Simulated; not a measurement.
# Pb4Cr2F10, r2SCAN: a self-consistent calculation at fixed positions

Program: an electronic-structure code (development build), plane waves with its own PAW datasets. The cell is a known structure type with other elements put in, then strained and with its atoms displaced. It was generated, and needn't be a real material.

## Input

Lengths are in Å, energies in eV and positions fractional. Keys for the starting density, mixing and convergence are left out.

```yaml
crystal:
  lattice:
    - [-0.056799, 5.820802, 0.016196]
    - [7.576732, -2.980425, 0.140748]
    - [3.139378, -0.048827, -6.703246]
  atoms:
    - { symbol: Pb, position: [0.016328, 0.046118, 0.73097] }
    - { symbol: Pb, position: [0.979992, 0.963219, 0.270847] }
    - { symbol: Pb, position: [0.358257, 0.706125, 0.133129] }
    - { symbol: Pb, position: [0.637508, 0.288043, 0.905904] }
    - { symbol: Cr, position: [0.348179, 0.673542, 0.659955], spin: 3.0 }
    - { symbol: Cr, position: [0.65565, 0.332267, 0.342357], spin: -3.0 }
    - { symbol: F, position: [0.410141, 0.814222, 0.411814] }
    - { symbol: F, position: [0.587483, 0.18679, 0.592289] }
    - { symbol: F, position: [0.193177, 0.406498, 0.700158] }
    - { symbol: F, position: [0.808219, 0.600861, 0.293958] }
    - { symbol: F, position: [0.599601, 0.710475, 0.762988] }
    - { symbol: F, position: [0.847309, 0.288586, 0.224959] }
    - { symbol: F, position: [0.410519, 0.296345, 0.241399] }
    - { symbol: F, position: [0.102063, 0.697895, 0.779724] }
    - { symbol: F, position: [0.219532, 0.98942, 0.011435] }
    - { symbol: F, position: [0.756775, 0.99318, 0.998516] }
kpoints:
  mp_grid: { grid: [4, 3, 3], shift: [0.5, 0.0, 0.0] }
magnetization:
  spin_polarized: true
scf:
  occupations: { method: fermi_dirac }
hamiltonian:
  pseudopotentials: { kind: paw }
  xc: r2scan
basis:
  ecutwfc: 500
```

## Result

- Free energy: -62545.1599 eV per cell, -3909.0725 eV per atom (its zero depends on the PAW datasets)
- Energy extrapolated to zero smearing: -62545.0056 eV per cell
- Valence electrons: 154
- k-points at the start of the run: 18
- Spin: collinear
- Total spin moment of the cell: about -0.1 μB

Electrons near each atom are the smooth valence density's integral over a sphere (radii in Å: Pb 1.40, Cr 1.40, F 0.96). The spheres may overlap, only waves up to 11 Å⁻¹ are summed, and the values aren't ionic charges. The spin moments are the program's own, from other spheres that don't overlap.

| Atom | Electrons | Spin moment, μB |
|---|---|---|
| Pb 1 | 11.80 | 0.00 |
| Pb 2 | 11.84 | -0.01 |
| Pb 3 | 11.78 | 0.01 |
| Pb 4 | 11.78 | -0.04 |
| Cr 5 | 15.49 | 2.22 |
| Cr 6 | 16.29 | -2.05 |
| F 7 | 6.81 | 0.03 |
| F 8 | 6.79 | -0.04 |
| F 9 | 6.72 | 0.04 |
| F 10 | 6.72 | -0.05 |
| F 11 | 6.87 | 0.05 |
| F 12 | 6.86 | -0.05 |
| F 13 | 6.91 | -0.06 |
| F 14 | 6.75 | 0.04 |
| F 15 | 6.73 | 0.00 |
| F 16 | 6.73 | -0.01 |

Long-wave Fourier components of the smooth valence density, as its integral over the cell times exp(-iG·r), in electrons:

| h k l | d, Å | Re | Im |
|---|---|---|---|
| 0 1 0 | 6.898 | 5.28 | 0.37 |
| 0 0 1 | 6.764 | 2.62 | -2.39 |
| 0 1 1 | 6.266 | 1.22 | -0.64 |
| 1 -1 0 | 5.391 | -9.37 | -0.59 |
| 1 0 0 | 5.334 | -12.4 | 1.98 |
| 1 -1 -1 | 4.600 | 21.9 | -2.73 |
| 1 0 1 | 4.536 | 21.5 | 3.74 |
| 0 1 -1 | 4.073 | 19.7 | -0.60 |
| 1 -1 1 | 3.914 | -16.9 | -0.41 |
| 1 0 -1 | 3.910 | -11.3 | -0.64 |
| 0 2 1 | 3.750 | 31.7 | 1.14 |
| 1 -2 -1 | 3.749 | -9.44 | 1.35 |
| 0 1 2 | 3.685 | 28.1 | -3.56 |
| 1 1 1 | 3.677 | -6.23 | -2.63 |

This state isn't known to be the ground state.
